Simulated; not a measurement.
# Ti2Mn4O8, PBE +U: a self-consistent calculation at fixed positions

Program: an electronic-structure code (development build), plane waves with its own PAW datasets. The cell is a known structure type with other elements put in, at an estimated volume. It was generated, and needn't be a real material.

## Input

Lengths are in Å, energies in eV and positions fractional. Keys for the starting density, mixing and convergence are left out.

```yaml
crystal:
  lattice:
    - [0.0, 4.40924016, 4.40924016]
    - [4.40924016, 0.0, 4.40924016]
    - [4.40924016, 4.40924016, 0.0]
  atoms:
    - { symbol: Ti, position: [0.0, 0.0, 0.0], spin: 1.0 }
    - { symbol: Ti, position: [0.25, 0.25, 0.25], spin: -1.0 }
    - { symbol: Mn, position: [0.625, 0.625, 0.625], spin: 4.5 }
    - { symbol: Mn, position: [0.125, 0.625, 0.625], spin: -4.5 }
    - { symbol: Mn, position: [0.625, 0.625, 0.125], spin: 4.5 }
    - { symbol: Mn, position: [0.625, 0.125, 0.625], spin: -4.5 }
    - { symbol: O, position: [0.375, 0.375, 0.375], spin: 0.0 }
    - { symbol: O, position: [0.375, 0.875, 0.875], spin: 0.0 }
    - { symbol: O, position: [0.375, 0.375, 0.875], spin: 0.0 }
    - { symbol: O, position: [0.875, 0.375, 0.875], spin: 0.0 }
    - { symbol: O, position: [0.875, 0.375, 0.375], spin: 0.0 }
    - { symbol: O, position: [0.875, 0.875, 0.875], spin: 0.0 }
    - { symbol: O, position: [0.375, 0.875, 0.375], spin: 0.0 }
    - { symbol: O, position: [0.875, 0.875, 0.375], spin: 0.0 }
kpoints:
  mp_grid: { grid: [4, 4, 4], shift: [0.0, 0.0, 0.0] }
magnetization:
  spin_polarized: true
scf:
  occupations: { method: cold, width: 0.0493 }
hamiltonian:
  pseudopotentials: { kind: paw }
  xc: pbe
  hubbard:
    projectors: atomic
    sites:
      - { species: Mn, l: d, u_eff: 6.85 }
      - { species: Ti, l: d, u_eff: 2.42 }
basis:
  ecutwfc: 420
```

## Result

- Free energy: -25131.2494 eV per cell, -1795.0892 eV per atom (its zero depends on the PAW datasets)
- Energy extrapolated to zero smearing: -25131.2494 eV per cell
- Valence electrons: 132
- k-points at the start of the run: 18
- Spin: collinear
- Total spin moment of the cell: about 0.0 μB

Electrons near each atom are the smooth valence density's integral over a sphere (radii in Å: Ti 1.40, Mn 1.40, O 0.95). The spheres may overlap, only waves up to 11 Å⁻¹ are summed, and the values aren't ionic charges. The spin moments are the program's own, from other spheres that don't overlap.

| Atom | Electrons | Spin moment, μB |
|---|---|---|
| Ti 1 | 11.66 | 0.00 |
| Ti 2 | 11.66 | 0.00 |
| Mn 3 | 14.08 | 4.30 |
| Mn 4 | 14.08 | -4.30 |
| Mn 5 | 14.08 | 4.30 |
| Mn 6 | 14.08 | -4.30 |
| O 7 | 5.71 | 0.00 |
| O 8 | 5.71 | 0.00 |
| O 9 | 5.71 | 0.00 |
| O 10 | 5.71 | 0.00 |
| O 11 | 5.71 | 0.00 |
| O 12 | 5.71 | 0.00 |
| O 13 | 5.71 | 0.00 |
| O 14 | 5.71 | 0.00 |

Long-wave Fourier components of the smooth valence density, as its integral over the cell times exp(-iG·r), in electrons:

| h k l | d, Å | Re | Im |
|---|---|---|---|
| 0 0 1 | 5.091 | -8.46 | 8.46 |
| 0 1 0 | 5.091 | -8.46 | 8.46 |
| 1 0 0 | 5.091 | -8.46 | 8.46 |
| 1 1 1 | 5.091 | -8.46 | -8.46 |
| 1 2 1 | 3.118 | 14.6 | 0.00 |
| 2 1 1 | 3.118 | 14.6 | 0.00 |
| 0 1 -1 | 3.118 | 14.6 | 0.00 |
| 1 0 -1 | 3.118 | 14.6 | 0.00 |
| 1 1 2 | 3.118 | 14.6 | 0.00 |
| 1 -1 0 | 3.118 | 14.6 | 0.00 |
| 0 1 2 | 2.659 | 20.1 | 20.1 |
| 0 2 1 | 2.659 | 20.1 | 20.1 |
| 1 0 2 | 2.659 | 20.1 | 20.1 |
| 1 1 -1 | 2.659 | 20.1 | -20.1 |

This state isn't known to be the ground state.
